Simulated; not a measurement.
# Bi8Rh4, a composed functional: a self-consistent calculation at fixed positions

Program: an electronic-structure code (development build), plane waves with its own PAW datasets. The cell is a slab in vacuum. It was generated, and needn't be a real material.

## Input

Lengths are in Å, energies in eV and positions fractional. Keys for the starting density, mixing and convergence are left out.

```yaml
crystal:
  lattice:
    - [6.573906, 0.0, 0.0]
    - [-0.237993, -7.004234, 0.0]
    - [0.0, 0.0, 19.071379]
  atoms:
    - { symbol: Bi, position: [0.370041, 0.057881, 0.222121] }
    - { symbol: Bi, position: [0.896172, 0.280941, 0.272712] }
    - { symbol: Bi, position: [0.65665, 0.490885, 0.112434] }
    - { symbol: Bi, position: [0.132439, 0.279258, 0.053162] }
    - { symbol: Bi, position: [0.658561, 0.770834, 0.293462] }
    - { symbol: Bi, position: [0.15386, 0.563023, 0.211773] }
    - { symbol: Bi, position: [0.350728, 0.773657, 0.039019] }
    - { symbol: Bi, position: [0.883728, 0.985791, 0.120975] }
    - { symbol: Rh, position: [0.019981, 0.92561, 0.263695] }
    - { symbol: Rh, position: [0.541237, 0.400998, 0.23751] }
    - { symbol: Rh, position: [0.012059, 0.638796, 0.069495] }
    - { symbol: Rh, position: [0.507866, 0.153235, 0.092536] }
kpoints:
  mp_grid: { grid: [3, 3, 1], shift: [0.0, 0.0, 0.0] }
magnetization:
  spin_polarized: false
scf:
  occupations: { method: methfessel_paxton, width: 0.2713 }
  lower_state_search: "off"
hamiltonian:
  pseudopotentials: { kind: paw }
  xc: { exchange: { pbe: 0.59, b88: 0.41 }, correlation: pbe }
basis:
  ecutwfc: 420
```

## Result

- Free energy: -124954.7645 eV per cell, -10412.8970 eV per atom (its zero depends on the PAW datasets)
- Energy extrapolated to zero smearing: -124954.7690 eV per cell
- Valence electrons: 188
- k-points at the start of the run: 5
- Spin: not polarised

Electrons near each atom are the smooth valence density's integral over a sphere (radii in Å: Bi 1.40, Rh 1.40). The spheres may overlap, only waves up to 11 Å⁻¹ are summed, and the values aren't ionic charges.

| Atom | Electrons |
|---|---|
| Bi 1 | 12.93 |
| Bi 2 | 12.94 |
| Bi 3 | 12.97 |
| Bi 4 | 12.86 |
| Bi 5 | 12.82 |
| Bi 6 | 12.84 |
| Bi 7 | 12.87 |
| Bi 8 | 12.85 |
| Rh 9 | 16.30 |
| Rh 10 | 16.33 |
| Rh 11 | 16.38 |
| Rh 12 | 16.24 |

Long-wave Fourier components of the smooth valence density, as its integral over the cell times exp(-iG·r), in electrons:

| h k l | d, Å | Re | Im |
|---|---|---|---|
| 0 0 1 | 19.071 | 79.2 | -135 |
| 0 0 2 | 9.536 | -39.7 | -69.9 |
| 0 1 0 | 7.004 | -1.00 | -1.84 |
| 0 1 1 | 6.575 | -10.0 | -3.27 |
| 0 1 -1 | 6.575 | -0.87 | -0.23 |
| 1 0 0 | 6.570 | 5.58 | -0.31 |
| 0 0 3 | 6.357 | 2.70 | 0.88 |
| 1 0 1 | 6.212 | 9.15 | -15.7 |
| 1 0 -1 | 6.212 | -6.14 | -9.42 |
| 0 1 2 | 5.645 | -13.7 | 12.2 |
| 0 1 -2 | 5.645 | 3.34 | 1.07 |
| 1 0 2 | 5.410 | -5.51 | -12.6 |
| 1 0 -2 | 5.410 | 7.19 | -16.4 |
| 1 -1 0 | 4.875 | 0.11 | -18.2 |

This state isn't known to be the ground state.
